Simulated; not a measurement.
# Na2NbC2O6, a composed functional: a self-consistent calculation at fixed positions

Program: an electronic-structure code (development build), plane waves with its own PAW datasets. The cell is a known structure type with other elements put in, then strained and with its atoms displaced. It was generated, and needn't be a real material.

## Input

Lengths are in Å, energies in eV and positions fractional. Keys for the starting density, mixing and convergence are left out.

```yaml
crystal:
  lattice:
    - [2.448737, 4.274435, -0.016559]
    - [-2.483108, 4.294278, -0.01113]
    - [0.005447, -2.873927, 5.468681]
  atoms:
    - { symbol: Na, position: [0.198685, 0.21128, 0.6108] }
    - { symbol: Na, position: [0.790263, 0.803277, 0.384121] }
    - { symbol: Nb, position: [0.007434, 0.001025, 0.001095] }
    - { symbol: C, position: [0.5807, 0.59227, 0.762386] }
    - { symbol: C, position: [0.406956, 0.39596, 0.226048] }
    - { symbol: O, position: [0.807211, 0.287424, 0.77448] }
    - { symbol: O, position: [0.66052, 0.793438, 0.758029] }
    - { symbol: O, position: [0.313079, 0.664008, 0.759228] }
    - { symbol: O, position: [0.177928, 0.713924, 0.22557] }
    - { symbol: O, position: [0.335627, 0.18483, 0.233031] }
    - { symbol: O, position: [0.70747, 0.319386, 0.236477] }
kpoints:
  mp_grid: { grid: [5, 4, 4], shift: [0.0, 0.0, 0.5] }
magnetization:
  spin_polarized: false
scf:
  occupations: { method: fermi_dirac }
  lower_state_search: "off"
hamiltonian:
  pseudopotentials: { kind: paw }
  xc:
    exchange: { pbe: { weight: 1.0, kappa: 0.79, mu: 0.2582 } }
    correlation: lda
basis:
  ecutwfc: 420
```

## Result

- Free energy: -11610.6096 eV per cell, -1055.5100 eV per atom (its zero depends on the PAW datasets)
- Energy extrapolated to zero smearing: -11610.5009 eV per cell
- Valence electrons: 75
- k-points at the start of the run: 40
- Spin: not polarised

Electrons near each atom are the smooth valence density's integral over a sphere (radii in Å: Na 1.40, Nb 1.40, C 1.06, O 0.95). The spheres may overlap, only waves up to 11 Å⁻¹ are summed, and the values aren't ionic charges.

| Atom | Electrons |
|---|---|
| Na 1 | 8.38 |
| Na 2 | 8.42 |
| Nb 3 | 11.88 |
| C 4 | 6.37 |
| C 5 | 5.59 |
| O 6 | 5.98 |
| O 7 | 6.09 |
| O 8 | 6.23 |
| O 9 | 5.92 |
| O 10 | 6.08 |
| O 11 | 6.02 |

Long-wave Fourier components of the smooth valence density, as its integral over the cell times exp(-iG·r), in electrons:

| h k l | d, Å | Re | Im |
|---|---|---|---|
| 0 0 1 | 5.459 | 2.38 | -0.26 |
| 1 1 -1 | 4.151 | 2.96 | -1.06 |
| 0 1 0 | 4.148 | 4.99 | -0.44 |
| 1 0 0 | 4.117 | 3.81 | -0.09 |
| 0 1 -1 | 3.802 | 6.95 | 1.48 |
| 1 0 -1 | 3.787 | 6.56 | 0.50 |
| 1 1 0 | 3.786 | 6.57 | -0.71 |
| 1 1 -2 | 2.970 | 1.29 | -0.35 |
| 0 1 1 | 2.960 | 1.51 | -1.81 |
| 1 0 1 | 2.944 | 2.46 | -1.37 |
| 0 0 2 | 2.730 | -20.4 | -0.97 |
| 0 1 -2 | 2.605 | 24.1 | -0.94 |
| 1 0 -2 | 2.603 | 27.4 | -0.68 |
| 1 1 1 | 2.594 | 27.5 | 0.48 |

This state isn't known to be the ground state.
